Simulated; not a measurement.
# Ni6Mo2, a composed functional: a self-consistent calculation at fixed positions

Program: an electronic-structure code (development build), plane waves with its own PAW datasets. The cell is a crystal's, with a point defect. It was generated, and needn't be a real material.

## Input

Lengths are in Å, energies in eV and positions fractional. Keys for the starting density, mixing and convergence are left out.

```yaml
crystal:
  lattice:
    - [2.563719, 4.556343, -0.078207]
    - [-2.507008, 4.523601, -0.155377]
    - [0.061526, -0.107522, 4.164544]
  atoms:
    - { symbol: Ni, position: [0.356532, 0.296932, 0.246175] }
    - { symbol: Mo, position: [0.665173, 0.669043, 0.749462] }
    - { symbol: Ni, position: [0.824657, 0.81607, 0.261545] }
    - { symbol: Ni, position: [0.196008, 0.649732, 0.82838] }
    - { symbol: Ni, position: [0.338951, 0.824957, 0.266677] }
    - { symbol: Ni, position: [0.153942, 0.180368, 0.718546] }
    - { symbol: Ni, position: [0.833009, 0.346006, 0.230565] }
    - { symbol: Mo, position: [0.655311, 0.164305, 0.703955] }
kpoints:
  mp_grid: { grid: [4, 4, 4], shift: [0.5, 0.5, 0.5] }
magnetization:
  spin_polarized: false
scf:
  occupations: { method: fermi_dirac }
  lower_state_search: "off"
hamiltonian:
  pseudopotentials: { kind: paw }
  xc: { exchange: pbe, correlation: none }
basis:
  ecutwfc: 420
```

## Result

- Free energy: -44610.2716 eV per cell, -5576.2839 eV per atom (its zero depends on the PAW datasets)
- Energy extrapolated to zero smearing: -44610.1219 eV per cell
- Valence electrons: 136
- k-points at the start of the run: 32
- Spin: not polarised

Electrons near each atom are the smooth valence density's integral over a sphere (radii in Å: Ni 1.38, Mo 1.40). The spheres may overlap, only waves up to 11 Å⁻¹ are summed, and the values aren't ionic charges.

| Atom | Electrons |
|---|---|
| Ni 1 | 18.03 |
| Mo 2 | 13.09 |
| Ni 3 | 18.13 |
| Ni 4 | 18.00 |
| Ni 5 | 17.95 |
| Ni 6 | 18.03 |
| Ni 7 | 18.05 |
| Mo 8 | 13.05 |

Long-wave Fourier components of the smooth valence density, as the integral over the cell of the density times exp(-iG·r), in electrons:

| h k l | d, Å | Re | Im |
|---|---|---|---|
| 1 1 0 | 4.535 | -3.97 | -2.76 |
| 1 0 0 | 4.451 | -0.22 | -8.04 |
| 0 1 0 | 4.399 | -2.34 | -0.97 |
| 0 0 1 | 4.159 | 0.86 | -13.0 |
| 1 1 -1 | 3.147 | 5.12 | 2.04 |
| 0 1 -1 | 3.103 | -10.6 | 7.18 |
| 1 0 1 | 3.041 | 14.1 | 2.00 |
| 1 0 -1 | 3.037 | -8.39 | -10.5 |
| 1 1 1 | 2.989 | 3.98 | 7.70 |
| 0 1 1 | 2.947 | -5.71 | 4.19 |
| 2 1 0 | 2.613 | -0.07 | -9.54 |
| 1 2 0 | 2.581 | -12.3 | 4.66 |
| 1 -1 0 | 2.534 | -0.43 | 0.29 |
| 2 2 0 | 2.268 | -34.8 | -11.7 |

This state isn't known to be the ground state. Spin polarisation was switched off, and a magnetic state may lie much lower.
